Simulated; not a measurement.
# Tl2Pt, a composed functional: a self-consistent calculation at fixed positions

Program: an electronic-structure code (development build), plane waves with its own PAW datasets. The cell is a known structure type with other elements put in, then strained and with its atoms displaced. It was generated, and needn't be a real material.

## Input

Lengths are in Å, energies in eV and positions fractional. Keys for the starting density, mixing and convergence are left out.

```yaml
crystal:
  lattice:
    - [4.804408, 0.020347, 0.00467]
    - [0.020347, 4.953373, -0.020602]
    - [0.002903, -0.012804, 3.11982]
  atoms:
    - { symbol: Tl, position: [0.987899, 0.477841, 0.521187] }
    - { symbol: Tl, position: [0.500482, 0.9827, 0.492097] }
    - { symbol: Pt, position: [0.007398, 0.963576, 0.042319] }
kpoints:
  mp_grid: { grid: [2, 2, 4], shift: [0, 0, 0] }
magnetization:
  spin_polarized: false
scf:
  occupations: { method: fermi_dirac }
hamiltonian:
  pseudopotentials: { kind: paw }
  xc: { preset: r2scan0, exx: 0.091 }
basis:
  ecutwfc: 500
```

## Result

The hybrid ran on the mesh above. Its free energy and density were then corrected to a 4×4×6 mesh, by adding the change that an r2SCAN run showed between the two meshes.

- Free energy: -35450.4824 eV per cell, -11816.8275 eV per atom (its zero depends on the PAW datasets)
- Valence electrons: 44
- k-points at the start of the run: 12
- Spin: not polarised

Electrons near each atom are the smooth valence density's integral over a sphere (radii in Å: Tl 1.40, Pt 1.40). The spheres may overlap, only waves up to 11 Å⁻¹ are summed, and the values aren't ionic charges.

| Atom | Electrons |
|---|---|
| Tl 1 | 11.31 |
| Tl 2 | 11.35 |
| Pt 3 | 16.98 |

Long-wave Fourier components of the smooth valence density, as its integral over the cell times exp(-iG·r), in electrons:

| h k l | d, Å | Re | Im |
|---|---|---|---|
| 0 1 0 | 4.953 | 14.6 | 3.07 |
| 1 0 0 | 4.804 | 14.7 | 0.10 |
| 1 1 0 | 3.463 | -3.59 | -0.31 |
| 1 -1 0 | 3.434 | -3.98 | -1.95 |
| 0 0 1 | 3.120 | -3.32 | -2.40 |
| 0 1 -1 | 2.650 | 8.18 | 5.83 |
| 0 1 1 | 2.630 | 9.54 | -1.24 |
| 1 0 1 | 2.619 | 8.96 | -2.32 |
| 1 0 -1 | 2.614 | 9.29 | 0.53 |
| 0 2 0 | 2.477 | 18.5 | 6.57 |
| 2 0 0 | 2.402 | 18.8 | -0.02 |
| 1 1 -1 | 2.323 | 16.9 | 5.50 |
| 1 -1 1 | 2.317 | 16.7 | -5.44 |
| 1 1 1 | 2.313 | 17.8 | 0.49 |

This state isn't known to be the ground state.
